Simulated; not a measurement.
# Pd3Ta, PBE: a self-consistent calculation at fixed positions

Program: an electronic-structure code (development build), plane waves with its own PAW datasets. The cell is a known structure type with other elements put in, then strained and with its atoms displaced. It was generated, and needn't be a real material.

## Input

Lengths are in Å, energies in eV and positions fractional. Keys for the starting density, mixing and convergence are left out.

```yaml
crystal:
  lattice:
    - [4.024206, 0.004853, 0.002634]
    - [0.004853, 4.014323, 0.001438]
    - [0.002634, 0.001438, 4.015016]
  atoms:
    - { symbol: Pd, position: [0.057392, 0.487237, 0.488763] }
    - { symbol: Pd, position: [0.504667, 0.988314, 0.560785] }
    - { symbol: Pd, position: [0.509995, 0.474048, 0.974225] }
    - { symbol: Ta, position: [0.931366, 0.949765, 0.973638] }
kpoints:
  mp_grid: { grid: [5, 5, 5], shift: [0.0, 0.0, 0.0] }
magnetization:
  spin_polarized: false
scf:
  occupations: { method: fermi_dirac }
  lower_state_search: "off"
hamiltonian:
  pseudopotentials: { kind: paw }
  xc: pbe
basis:
  ecutwfc: 420
```

## Result

- Free energy: -30851.2888 eV per cell, -7712.8222 eV per atom (its zero depends on the PAW datasets)
- Energy extrapolated to zero smearing: -30851.2179 eV per cell
- Valence electrons: 67
- k-points at the start of the run: 63
- Spin: not polarised

Electrons near each atom are the smooth valence density's integral over a sphere (radii in Å: Pd 1.40, Ta 1.40). The spheres may overlap, only waves up to 11 Å⁻¹ are summed, and the values aren't ionic charges.

| Atom | Electrons |
|---|---|
| Pd 1 | 17.41 |
| Pd 2 | 17.56 |
| Pd 3 | 17.51 |
| Ta 4 | 11.16 |

Long-wave Fourier components of the smooth valence density, as the integral over the cell of the density times exp(-iG·r), in electrons:

| h k l | d, Å | Re | Im |
|---|---|---|---|
| 1 0 0 | 4.024 | -7.05 | -0.01 |
| 0 0 1 | 4.015 | -4.68 | 7.91 |
| 0 1 0 | 4.014 | -5.67 | 0.32 |
| 1 1 0 | 2.845 | -6.30 | 7.85 |
| 1 0 1 | 2.844 | -6.57 | 1.05 |
| 1 0 -1 | 2.840 | -4.70 | 12.6 |
| 0 1 1 | 2.840 | -4.76 | 4.37 |
| 1 -1 0 | 2.839 | -4.27 | 4.09 |
| 0 1 -1 | 2.838 | -3.95 | -3.95 |
| 1 1 1 | 2.323 | 28.7 | 0.99 |
| 1 1 -1 | 2.320 | 29.3 | 2.55 |
| 1 -1 1 | 2.318 | 29.6 | -6.78 |
| 1 -1 -1 | 2.317 | 29.3 | -5.54 |
| 2 0 0 | 2.012 | 22.6 | -3.69 |

This state isn't known to be the ground state.
